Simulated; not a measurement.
# Pr2Nd2Se6, PBE: a self-consistent calculation at fixed positions

Program: an electronic-structure code (development build), plane waves with its own PAW datasets. The cell is a known structure type with other elements put in, then strained and with its atoms displaced. It was generated, and needn't be a real material.

## Input

Lengths are in Å, energies in eV and positions fractional. Keys for the starting density, mixing and convergence are left out.

```yaml
crystal:
  lattice:
    - [3.965025, 0.047631, 0.010067]
    - [1.905237, -6.227344, 0.019567]
    - [-0.024795, 0.022064, -9.747548]
  atoms:
    - { symbol: Pr, position: [0.739985, 0.506644, 0.742553] }
    - { symbol: Pr, position: [0.260725, 0.48076, 0.247112] }
    - { symbol: Nd, position: [0.974202, 0.98796, 0.993622] }
    - { symbol: Nd, position: [0.006702, 0.986388, 0.494495] }
    - { symbol: Se, position: [0.343595, 0.291082, 0.930326] }
    - { symbol: Se, position: [0.631148, 0.70199, 0.430402] }
    - { symbol: Se, position: [0.629325, 0.726129, 0.060852] }
    - { symbol: Se, position: [0.353531, 0.298722, 0.560127] }
    - { symbol: Se, position: [0.073664, 0.835375, 0.742209] }
    - { symbol: Se, position: [0.925064, 0.171127, 0.237603] }
kpoints:
  mp_grid: { grid: [5, 3, 2], shift: [0.5, 0.5, 0.0] }
magnetization:
  spin_polarized: false
scf:
  occupations: { method: fermi_dirac }
  lower_state_search: "off"
hamiltonian:
  pseudopotentials: { kind: paw }
  xc: pbe
basis:
  ecutwfc: 420
```

## Result

- Free energy: -61358.1359 eV per cell, -6135.8136 eV per atom (its zero depends on the PAW datasets)
- Energy extrapolated to zero smearing: -61357.1057 eV per cell
- Valence electrons: 150
- k-points at the start of the run: 16
- Spin: not polarised

Electrons near each atom are the smooth valence density's integral over a sphere (radii in Å: Pr 1.40, Nd 1.40, Se 1.40). The spheres may overlap, only waves up to 11 Å⁻¹ are summed, and the values aren't ionic charges.

| Atom | Electrons |
|---|---|
| Pr 1 | 10.42 |
| Pr 2 | 10.46 |
| Nd 3 | 11.83 |
| Nd 4 | 11.74 |
| Se 5 | 15.14 |
| Se 6 | 15.19 |
| Se 7 | 15.23 |
| Se 8 | 15.15 |
| Se 9 | 15.33 |
| Se 10 | 15.31 |

Long-wave Fourier components of the smooth valence density, as its integral over the cell times exp(-iG·r), in electrons:

| h k l | d, Å | Re | Im |
|---|---|---|---|
| 0 0 1 | 9.747 | 0.08 | 0.03 |
| 0 1 0 | 6.250 | 1.92 | 1.05 |
| 0 1 -1 | 5.272 | 7.32 | -0.80 |
| 0 1 1 | 5.250 | -1.38 | -0.82 |
| 0 0 2 | 4.874 | 12.3 | -0.99 |
| 0 1 -2 | 3.852 | 11.3 | 3.07 |
| 0 1 2 | 3.834 | 10.7 | 1.54 |
| 1 0 0 | 3.805 | 6.46 | -1.01 |
| 1 1 0 | 3.752 | 7.54 | 0.90 |
| 1 0 -1 | 3.549 | -11.2 | 0.64 |
| 1 0 1 | 3.541 | 12.6 | 2.98 |
| 1 1 -1 | 3.509 | 13.0 | 0.64 |
| 1 1 1 | 3.494 | -17.3 | 0.91 |
| 0 0 3 | 3.249 | -0.57 | -0.07 |

This state isn't known to be the ground state.
